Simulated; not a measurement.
# Dy10Si6, PBE: a self-consistent calculation at fixed positions

Program: an electronic-structure code (development build), plane waves with its own PAW datasets. The cell matches entry 1536977 of the Crystallography Open Database, at 0.994 times its volume per atom.

## Input

Lengths are in Å, energies in eV and positions fractional. Keys for the starting density, mixing and convergence are left out.

```yaml
crystal:
  lattice:
    - [4.196003, 7.267687, 0.0]
    - [-4.196003, 7.267687, 0.0]
    - [0.0, 0.0, 6.299493]
  atoms:
    - { symbol: Dy, position: [0.6667, 0.6666, 0.0] }
    - { symbol: Dy, position: [0.3334, 0.3333, 0.5] }
    - { symbol: Dy, position: [0.3333, 0.3334, 0.0] }
    - { symbol: Dy, position: [0.6666, 0.6667, 0.5] }
    - { symbol: Dy, position: [0.24375, 0.75625, 0.25] }
    - { symbol: Dy, position: [0.24375, 0.0, 0.75] }
    - { symbol: Dy, position: [0.0, 0.24375, 0.25] }
    - { symbol: Dy, position: [0.75625, 0.24375, 0.75] }
    - { symbol: Dy, position: [0.75625, 0.0, 0.25] }
    - { symbol: Dy, position: [0.0, 0.75625, 0.75] }
    - { symbol: Si, position: [0.6065, 0.3935, 0.25] }
    - { symbol: Si, position: [0.6065, 0.0, 0.75] }
    - { symbol: Si, position: [0.0, 0.6065, 0.25] }
    - { symbol: Si, position: [0.3935, 0.6065, 0.75] }
    - { symbol: Si, position: [0.3935, 0.0, 0.25] }
    - { symbol: Si, position: [0.0, 0.3935, 0.75] }
kpoints:
  mp_grid: { grid: [3, 3, 3], shift: [0.0, 0.0, 0.5] }
magnetization:
  spin_polarized: false
scf:
  occupations: { method: fermi_dirac }
  lower_state_search: "off"
hamiltonian:
  pseudopotentials: { kind: paw }
  xc: pbe
basis:
  ecutwfc: 420
```

## Result

- Free energy: -109842.6116 eV per cell, -6865.1632 eV per atom (its zero depends on the PAW datasets)
- Energy extrapolated to zero smearing: -109838.9781 eV per cell
- Valence electrons: 224
- k-points at the start of the run: 10
- Spin: not polarised

Electrons near each atom are the smooth valence density's integral over a sphere (radii in Å: Dy 1.40, Si 1.40). The spheres may overlap, only waves up to 11 Å⁻¹ are summed, and the values aren't ionic charges.

| Atom | Electrons |
|---|---|
| Dy 1 | 17.99 |
| Dy 2 | 17.99 |
| Dy 3 | 17.99 |
| Dy 4 | 17.99 |
| Dy 5 | 17.91 |
| Dy 6 | 17.91 |
| Dy 7 | 17.91 |
| Dy 8 | 17.91 |
| Dy 9 | 17.91 |
| Dy 10 | 17.91 |
| Si 11 | 3.30 |
| Si 12 | 3.30 |
| Si 13 | 3.30 |
| Si 14 | 3.30 |
| Si 15 | 3.30 |
| Si 16 | 3.30 |

Long-wave Fourier components of the smooth valence density, as its integral over the cell times exp(-iG·r), in electrons:

| h k l | d, Å | Re | Im |
|---|---|---|---|
| 0 1 0 | 7.268 | -0.98 | 0.00 |
| 1 0 0 | 7.268 | -0.98 | 0.00 |
| 1 1 0 | 7.268 | -0.96 | 0.00 |
| 1 -1 0 | 4.196 | 27.4 | 0.00 |
| 2 1 0 | 4.196 | 27.4 | 0.00 |
| 1 2 0 | 4.196 | 27.4 | 0.00 |
| 0 2 0 | 3.634 | -52.0 | 0.00 |
| 2 0 0 | 3.634 | -52.0 | 0.00 |
| 2 2 0 | 3.634 | -52.0 | 0.00 |
| 1 -1 1 | 3.492 | 46.3 | 0.00 |
| 1 -1 -1 | 3.492 | -46.3 | 0.00 |
| 2 1 1 | 3.492 | -46.3 | 0.00 |
| 2 1 -1 | 3.492 | 46.3 | 0.00 |
| 1 2 1 | 3.492 | 46.3 | 0.00 |

This state isn't known to be the ground state.
